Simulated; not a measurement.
# NCOH5, PBE: a self-consistent calculation at fixed positions

Program: an electronic-structure code (development build), plane waves with its own PAW datasets. The system is an isolated atom, molecule or cluster in a periodic box.

## Input

Lengths are in Å, energies in eV and positions fractional. Keys for the starting density, mixing and convergence are left out.

```yaml
crystal:
  lattice:
    - [14.189727, 0.0, 0.0]
    - [0.0, 13.933969, 0.0]
    - [0.0, 0.0, 13.698557]
  atoms:
    - { symbol: "N", position: [0.42351487, 0.525155948, 0.516279066] }
    - { symbol: C, position: [0.515959249, 0.478821646, 0.477771626] }
    - { symbol: O, position: [0.578194006, 0.467409325, 0.550294713] }
    - { symbol: H, position: [0.446294511, 0.586079289, 0.543870977] }
    - { symbol: H, position: [0.406460137, 0.474299522, 0.56358296] }
    - { symbol: H, position: [0.54411633, 0.534920925, 0.421034017] }
    - { symbol: H, position: [0.505306571, 0.413920711, 0.440130491] }
    - { symbol: H, position: [0.593539863, 0.534228063, 0.578965983] }
kpoints:
  mp_grid: { grid: [1, 1, 1], shift: [0.0, 0.0, 0.0] }
magnetization:
  spin_polarized: false
scf:
  occupations: { method: fermi_dirac }
  lower_state_search: "off"
hamiltonian:
  pseudopotentials: { kind: paw }
  xc: pbe
basis:
  ecutwfc: 420
```

## Result

- Free energy: -1281.4505 eV per cell, -160.1813 eV per atom (its zero depends on the PAW datasets)
- Energy extrapolated to zero smearing: -1281.4505 eV per cell
- Valence electrons: 20
- k-points at the start of the run: 1
- Spin: not polarised

Electrons near each atom are the smooth valence density's integral over a sphere (radii in Å: N 1.02, C 1.06, O 0.95, H 0.66). The spheres may overlap, only waves up to 11 Å⁻¹ are summed, and the values aren't ionic charges.

| Atom | Electrons |
|---|---|
| N 1 | 5.43 |
| C 2 | 4.92 |
| O 3 | 6.00 |
| H 4 | 1.03 |
| H 5 | 1.02 |
| H 6 | 0.81 |
| H 7 | 0.93 |
| H 8 | 0.90 |

Long-wave Fourier components of the smooth valence density, as its integral over the cell times exp(-iG·r), in electrons:

| h k l | d, Å | Re | Im |
|---|---|---|---|
| 1 0 0 | 14.190 | -17.9 | 0.82 |
| 0 1 0 | 13.934 | -19.1 | -0.76 |
| 0 0 1 | 13.699 | -18.8 | 2.01 |
| 1 1 0 | 9.942 | 18.0 | -0.07 |
| 1 -1 0 | 9.942 | 16.0 | -1.53 |
| 1 0 1 | 9.855 | 16.3 | -2.25 |
| 1 0 -1 | 9.855 | 17.2 | 0.96 |
| 0 1 1 | 9.768 | 18.0 | -1.25 |
| 0 1 -1 | 9.768 | 17.9 | 2.65 |
| 1 1 1 | 8.046 | -16.6 | 1.74 |
| 1 1 -1 | 8.046 | -17.4 | -1.81 |
| 1 -1 1 | 8.046 | -14.6 | 2.65 |
| 1 -1 -1 | 8.046 | -15.5 | -0.05 |
| 2 0 0 | 7.095 | 12.3 | -1.51 |

This state isn't known to be the ground state.
